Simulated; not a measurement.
# CaTiO3, ωPBEh: a self-consistent calculation at fixed positions

Program: an electronic-structure code (development build), plane waves with its own PAW datasets. The cell matches entry 1567490 of the Crystallography Open Database, at 0.983 times its volume per atom.

## Input

Lengths are in Å, energies in eV and positions fractional. Keys for the starting density, mixing and convergence are left out.

```yaml
crystal:
  lattice:
    - [3.87475063, 0.0, 0.0]
    - [0.0, 3.87475063, 0.0]
    - [0.0, 0.0, 3.87475063]
  atoms:
    - { symbol: Ca, position: [0.0, 0.0, 0.0] }
    - { symbol: Ti, position: [0.5, 0.5, 0.5], spin: 1.0 }
    - { symbol: O, position: [0.0, 0.5, 0.5] }
    - { symbol: O, position: [0.5, 0.0, 0.5] }
    - { symbol: O, position: [0.5, 0.5, 0.0] }
kpoints:
  mp_grid: { grid: [3, 3, 3], shift: [0, 0, 0] }
magnetization:
  spin_polarized: true
scf:
  occupations: { method: fermi_dirac }
hamiltonian:
  pseudopotentials: { kind: paw }
  xc: wpbeh
basis:
  ecutwfc: 420
```

## Result

The hybrid ran on the mesh above. Its free energy and density were then corrected to a 5×5×5 mesh, by adding the change that a PBE run showed between the two meshes.

- Free energy: -6029.4460 eV per cell, -1205.8892 eV per atom (its zero depends on the PAW datasets)
- Valence electrons: 40
- k-points at the start of the run: 4
- Spin: collinear, with every site's spin moment under 0.01 μB

Electrons near each atom are the smooth valence density's integral over a sphere (radii in Å: Ca 1.40, Ti 1.40, O 0.95). The spheres may overlap, only waves up to 11 Å⁻¹ are summed, and the values aren't ionic charges.

| Atom | Electrons |
|---|---|
| Ca 1 | 8.30 |
| Ti 2 | 12.11 |
| O 3 | 5.78 |
| O 4 | 5.78 |
| O 5 | 5.78 |

Long-wave Fourier components of the smooth valence density, as its integral over the cell times exp(-iG·r), in electrons:

| h k l | d, Å | Re | Im |
|---|---|---|---|
| 0 0 1 | 3.875 | -6.89 | 0.00 |
| 0 1 0 | 3.875 | -6.89 | 0.00 |
| 1 0 0 | 3.875 | -6.89 | 0.00 |
| 0 1 1 | 2.740 | 7.44 | 0.00 |
| 0 1 -1 | 2.740 | 7.44 | 0.00 |
| 1 0 1 | 2.740 | 7.44 | 0.00 |
| 1 0 -1 | 2.740 | 7.44 | 0.00 |
| 1 1 0 | 2.740 | 7.44 | 0.00 |
| 1 -1 0 | 2.740 | 7.44 | 0.00 |
| 1 1 1 | 2.237 | 9.34 | 0.00 |
| 1 1 -1 | 2.237 | 9.34 | 0.00 |
| 1 -1 1 | 2.237 | 9.34 | 0.00 |
| 1 -1 -1 | 2.237 | 9.34 | 0.00 |
| 0 0 2 | 1.937 | 16.7 | 0.00 |

This state isn't known to be the ground state. A hybrid can settle in a wrong state on a partly filled d or f shell, so these values are doubtful.
